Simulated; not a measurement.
# C4OH10, PBE: a self-consistent calculation at fixed positions

Program: an electronic-structure code (development build), plane waves with its own PAW datasets. The system is an isolated atom, molecule or cluster in a periodic box.

## Input

Lengths are in Å, energies in eV and positions fractional. Keys for the starting density, mixing and convergence are left out.

```yaml
crystal:
  lattice:
    - [11.337412, 0.0, 0.0]
    - [0.0, 11.007909, 0.0]
    - [0.0, 0.0, 10.35793]
  atoms:
    - { symbol: C, position: [0.614839385, 0.433109165, 0.526570609] }
    - { symbol: C, position: [0.498035225, 0.417228374, 0.59718772] }
    - { symbol: C, position: [0.393582683, 0.401202978, 0.496537399] }
    - { symbol: O, position: [0.316118624, 0.500735957, 0.499485867] }
    - { symbol: C, position: [0.372147958, 0.592361464, 0.437669834] }
    - { symbol: H, position: [0.616626499, 0.528256935, 0.499249417] }
    - { symbol: H, position: [0.685181612, 0.405313681, 0.587529983] }
    - { symbol: H, position: [0.609327111, 0.382353433, 0.431543102] }
    - { symbol: H, position: [0.496272851, 0.329604575, 0.643595793] }
    - { symbol: H, position: [0.469658258, 0.489047338, 0.655411259] }
    - { symbol: H, position: [0.342086228, 0.324241967, 0.513544068] }
    - { symbol: H, position: [0.43629005, 0.386454815, 0.394516355] }
    - { symbol: H, position: [0.462203033, 0.616599446, 0.477907479] }
    - { symbol: H, position: [0.392173269, 0.579730855, 0.344588741] }
    - { symbol: H, position: [0.314818388, 0.675758033, 0.435938745] }
kpoints:
  mp_grid: { grid: [1, 1, 1], shift: [0.0, 0.0, 0.0] }
magnetization:
  spin_polarized: false
scf:
  occupations: { method: gaussian, width: 0.0509 }
  lower_state_search: "off"
hamiltonian:
  pseudopotentials: { kind: paw }
  xc: pbe
basis:
  ecutwfc: 420
```

## Result

- Free energy: -1730.1450 eV per cell, -115.3430 eV per atom (its zero depends on the PAW datasets)
- Energy extrapolated to zero smearing: -1730.1450 eV per cell
- Valence electrons: 32
- k-points at the start of the run: 1
- Spin: not polarised

Electrons near each atom are the smooth valence density's integral over a sphere (radii in Å: C 1.06, O 0.95, H 0.66). The spheres may overlap, only waves up to 11 Å⁻¹ are summed, and the values aren't ionic charges.

| Atom | Electrons |
|---|---|
| C 1 | 4.63 |
| C 2 | 4.67 |
| C 3 | 4.75 |
| O 4 | 6.05 |
| C 5 | 4.99 |
| H 6 | 0.89 |
| H 7 | 0.91 |
| H 8 | 0.83 |
| H 9 | 0.90 |
| H 10 | 0.94 |
| H 11 | 0.95 |
| H 12 | 0.80 |
| H 13 | 0.84 |
| H 14 | 1.02 |
| H 15 | 0.84 |

Long-wave Fourier components of the smooth valence density, as its integral over the cell times exp(-iG·r), in electrons:

| h k l | d, Å | Re | Im |
|---|---|---|---|
| 1 0 0 | 11.337 | -22.0 | -9.04 |
| 0 1 0 | 11.008 | -26.2 | -5.02 |
| 0 0 1 | 10.358 | -28.0 | 1.14 |
| 1 1 0 | 7.898 | 19.9 | 11.7 |
| 1 -1 0 | 7.898 | 15.6 | 2.90 |
| 1 0 1 | 7.647 | 16.3 | 6.65 |
| 1 0 -1 | 7.647 | 21.2 | 9.80 |
| 0 1 1 | 7.543 | 26.2 | 3.21 |
| 0 1 -1 | 7.543 | 19.8 | 5.34 |
| 1 1 1 | 6.280 | -17.5 | -9.73 |
| 1 1 -1 | 6.280 | -16.4 | -10.9 |
| 1 -1 1 | 6.280 | -9.17 | -0.96 |
| 1 -1 -1 | 6.280 | -17.9 | -5.08 |
| 2 0 0 | 5.669 | 2.72 | 8.71 |

This state isn't known to be the ground state.
